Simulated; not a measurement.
# F6Cs2Cu, a composed functional: a self-consistent calculation at fixed positions

Program: an electronic-structure code (development build), plane waves with its own PAW datasets. The cell is a slab in vacuum. It was generated, and needn't be a real material.

## Input

Lengths are in Å, energies in eV and positions fractional. Keys for the starting density, mixing and convergence are left out.

```yaml
crystal:
  lattice:
    - [6.346993, 0.0, 0.0]
    - [3.244196, -5.520156, 0.0]
    - [0.0, 0.0, 19.26960358]
  atoms:
    - { symbol: F, position: [0.301299, 0.293101, 0.44506037] }
    - { symbol: F, position: [0.990539, 0.044361, 0.54946812] }
    - { symbol: F, position: [0.364274, 0.043946, 0.55658523] }
    - { symbol: F, position: [0.034749, 0.422294, 0.55576762] }
    - { symbol: F, position: [0.939457, 0.27914, 0.44110923] }
    - { symbol: F, position: [0.301871, 0.917447, 0.44307085] }
    - { symbol: Cs, position: [0.497363, 0.491394, 0.55889077] }
    - { symbol: Cs, position: [0.841876, 0.813235, 0.44287878] }
    - { symbol: Cu, position: [0.186053, 0.117563, 0.50163847] }
kpoints:
  mp_grid: { grid: [4, 3, 1], shift: [0.5, 0.0, 0.0] }
magnetization:
  spin_polarized: true
scf:
  occupations: { method: fermi_dirac, width: 0.1419 }
hamiltonian:
  pseudopotentials: { kind: paw }
  xc: { exchange: r2scan, correlation: pbesol }
efield:
  axis: 3
  dipole_correction: true
  amplitude: 0.255
basis:
  ecutwfc: 500
```

## Result

- Free energy: -22894.1849 eV per cell, -2543.7983 eV per atom (its zero depends on the PAW datasets)
- Energy extrapolated to zero smearing: -22894.1755 eV per cell
- Valence electrons: 79
- k-points at the start of the run: 6
- Spin: collinear
- Total spin moment of the cell: about 1.0 μB

Electrons near each atom are the smooth valence density's integral over a sphere (radii in Å: F 0.96, Cs 1.40, Cu 1.40). The spheres may overlap, only waves up to 11 Å⁻¹ are summed, and the values aren't ionic charges. The spin moments are the program's own, from other spheres that don't overlap.

| Atom | Electrons | Spin moment, μB |
|---|---|---|
| F 1 | 6.69 | 0.20 |
| F 2 | 6.75 | 0.14 |
| F 3 | 7.14 | 0.00 |
| F 4 | 6.68 | 0.06 |
| F 5 | 6.72 | -0.02 |
| F 6 | 6.90 | 0.09 |
| Cs 7 | 6.68 | 0.00 |
| Cs 8 | 6.69 | 0.00 |
| Cu 9 | 22.98 | 0.47 |

Long-wave Fourier components of the smooth valence density, as its integral over the cell times exp(-iG·r), in electrons:

| h k l | d, Å | Re | Im |
|---|---|---|---|
| 0 0 1 | 19.270 | -74.4 | -0.15 |
| 0 0 2 | 9.635 | 61.8 | 0.19 |
| 0 0 3 | 6.423 | -43.9 | -0.03 |
| 1 1 0 | 5.533 | -11.4 | -26.6 |
| 0 1 0 | 5.520 | 18.3 | -22.6 |
| 1 0 0 | 5.472 | 14.7 | -26.7 |
| 1 1 1 | 5.318 | 11.6 | 27.9 |
| 1 1 -1 | 5.318 | 10.2 | 23.6 |
| 0 1 1 | 5.307 | -17.0 | 20.1 |
| 0 1 -1 | 5.307 | -19.0 | 23.5 |
| 1 0 1 | 5.264 | -13.6 | 24.7 |
| 1 0 -1 | 5.264 | -14.8 | 27.1 |
| 0 0 4 | 4.817 | 24.5 | -0.36 |
| 1 1 2 | 4.798 | -10.9 | -27.1 |

This state isn't known to be the ground state.
